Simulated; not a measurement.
# Rh3Cr3As3, PBE: a self-consistent calculation at fixed positions

Program: an electronic-structure code (development build), plane waves with its own PAW datasets. The cell is strained, with displaced atoms. It was generated, and needn't be a real material.

## Input

Lengths are in Å, energies in eV and positions fractional. Keys for the starting density, mixing and convergence are left out.

```yaml
crystal:
  lattice:
    - [6.424156, 0.01307, 0.016341]
    - [-3.200759, 5.542632, -0.007889]
    - [0.009517, 0.000189, 3.748833]
  atoms:
    - { symbol: Rh, position: [0.262793, 0.001651, 0.001093] }
    - { symbol: Rh, position: [0.73144, 0.730693, 0.007347] }
    - { symbol: Rh, position: [0.99819, 0.256188, 0.995419] }
    - { symbol: Cr, position: [0.586422, 0.006258, 0.503702] }
    - { symbol: Cr, position: [0.415457, 0.409058, 0.48926] }
    - { symbol: Cr, position: [0.997274, 0.589614, 0.507709] }
    - { symbol: As, position: [0.996602, 0.002551, 0.499837] }
    - { symbol: As, position: [0.33026, 0.665085, 0.005782] }
    - { symbol: As, position: [0.668951, 0.337296, 0.003574] }
kpoints:
  mp_grid: { grid: [3, 3, 5], shift: [0.5, 0.5, 0.0] }
magnetization:
  spin_polarized: false
scf:
  occupations: { method: fermi_dirac }
  lower_state_search: "off"
hamiltonian:
  pseudopotentials: { kind: paw }
  xc: pbe
basis:
  ecutwfc: 420
```

## Result

- Free energy: -43910.6027 eV per cell, -4878.9559 eV per atom (its zero depends on the PAW datasets)
- Energy extrapolated to zero smearing: -43910.3700 eV per cell
- Valence electrons: 138
- k-points at the start of the run: 23
- Spin: not polarised

Electrons near each atom are the smooth valence density's integral over a sphere (radii in Å: Rh 1.40, Cr 1.40, As 1.40). The spheres may overlap, only waves up to 11 Å⁻¹ are summed, and the values aren't ionic charges.

| Atom | Electrons |
|---|---|
| Rh 1 | 16.51 |
| Rh 2 | 16.54 |
| Rh 3 | 16.53 |
| Cr 4 | 13.19 |
| Cr 5 | 13.21 |
| Cr 6 | 13.19 |
| As 7 | 14.56 |
| As 8 | 14.54 |
| As 9 | 14.61 |

Long-wave Fourier components of the smooth valence density, as its integral over the cell times exp(-iG·r), in electrons:

| h k l | d, Å | Re | Im |
|---|---|---|---|
| 1 0 0 | 5.570 | 3.38 | 0.70 |
| 1 -1 0 | 5.550 | 4.20 | -1.00 |
| 0 1 0 | 5.549 | 3.53 | -0.93 |
| 0 0 1 | 3.749 | 17.0 | -0.94 |
| 2 -1 0 | 3.212 | 6.31 | 6.58 |
| 1 1 0 | 3.212 | 6.85 | -6.15 |
| 1 -2 0 | 3.200 | 5.19 | -3.72 |
| 1 0 1 | 3.116 | -4.67 | 1.07 |
| 1 -1 1 | 3.113 | -4.16 | -0.99 |
| 0 1 1 | 3.107 | -4.68 | 1.14 |
| 0 1 -1 | 3.106 | -5.39 | -0.17 |
| 1 0 -1 | 3.104 | -4.37 | -1.95 |
| 1 -1 -1 | 3.100 | -3.84 | 1.96 |
| 2 0 0 | 2.785 | 7.10 | 0.07 |

This state isn't known to be the ground state.
